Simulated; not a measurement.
# ScPt, r2SCAN0: a self-consistent calculation at fixed positions

Program: an electronic-structure code (development build), plane waves with its own PAW datasets. The cell is a known structure type with other elements put in, at an estimated volume. It was generated, and needn't be a real material.

## Input

Lengths are in Å, energies in eV and positions fractional. Keys for the starting density, mixing and convergence are left out.

```yaml
crystal:
  lattice:
    - [3.287388, 0.0, 0.0]
    - [0.0, 3.287388, 0.0]
    - [0.0, 0.0, 3.287388]
  atoms:
    - { symbol: Sc, position: [0.5, 0.5, 0.5] }
    - { symbol: Pt, position: [0.0, 0.0, 0.0] }
kpoints:
  mp_grid: { grid: [4, 4, 4], shift: [0, 0, 0] }
magnetization:
  spin_polarized: false
scf:
  occupations: { method: gaussian, width: 0.1575 }
hamiltonian:
  pseudopotentials: { kind: paw }
  xc: r2scan0
basis:
  ecutwfc: 500
```

## Result

The hybrid ran on the mesh above. Its free energy and density were then corrected to a 6×6×6 mesh, by adding the change that an r2SCAN run showed between the two meshes.

- Free energy: -14675.7934 eV per cell, -7337.8967 eV per atom (its zero depends on the PAW datasets)
- Valence electrons: 29
- k-points at the start of the run: 10
- Spin: not polarised

Electrons near each atom are the smooth valence density's integral over a sphere (radii in Å: Sc 1.40, Pt 1.40). The spheres may overlap, only waves up to 11 Å⁻¹ are summed, and the values aren't ionic charges.

| Atom | Electrons |
|---|---|
| Sc 1 | 9.54 |
| Pt 2 | 17.12 |

Long-wave Fourier components of the smooth valence density, as its integral over the cell times exp(-iG·r), in electrons:

| h k l | d, Å | Re | Im |
|---|---|---|---|
| 0 0 1 | 3.287 | 5.12 | 0.00 |
| 0 1 0 | 3.287 | 5.12 | 0.00 |
| 1 0 0 | 3.287 | 5.12 | 0.00 |
| 0 1 1 | 2.325 | 12.9 | 0.00 |
| 0 1 -1 | 2.325 | 12.9 | 0.00 |
| 1 0 1 | 2.325 | 12.9 | 0.00 |
| 1 0 -1 | 2.325 | 12.9 | 0.00 |
| 1 1 0 | 2.325 | 12.9 | 0.00 |
| 1 -1 0 | 2.325 | 12.9 | 0.00 |
| 1 1 1 | 1.898 | 1.93 | 0.00 |
| 1 1 -1 | 1.898 | 1.93 | 0.00 |
| 1 -1 1 | 1.898 | 1.93 | 0.00 |
| 1 -1 -1 | 1.898 | 1.93 | 0.00 |
| 0 0 2 | 1.644 | 7.12 | 0.00 |

This state isn't known to be the ground state.
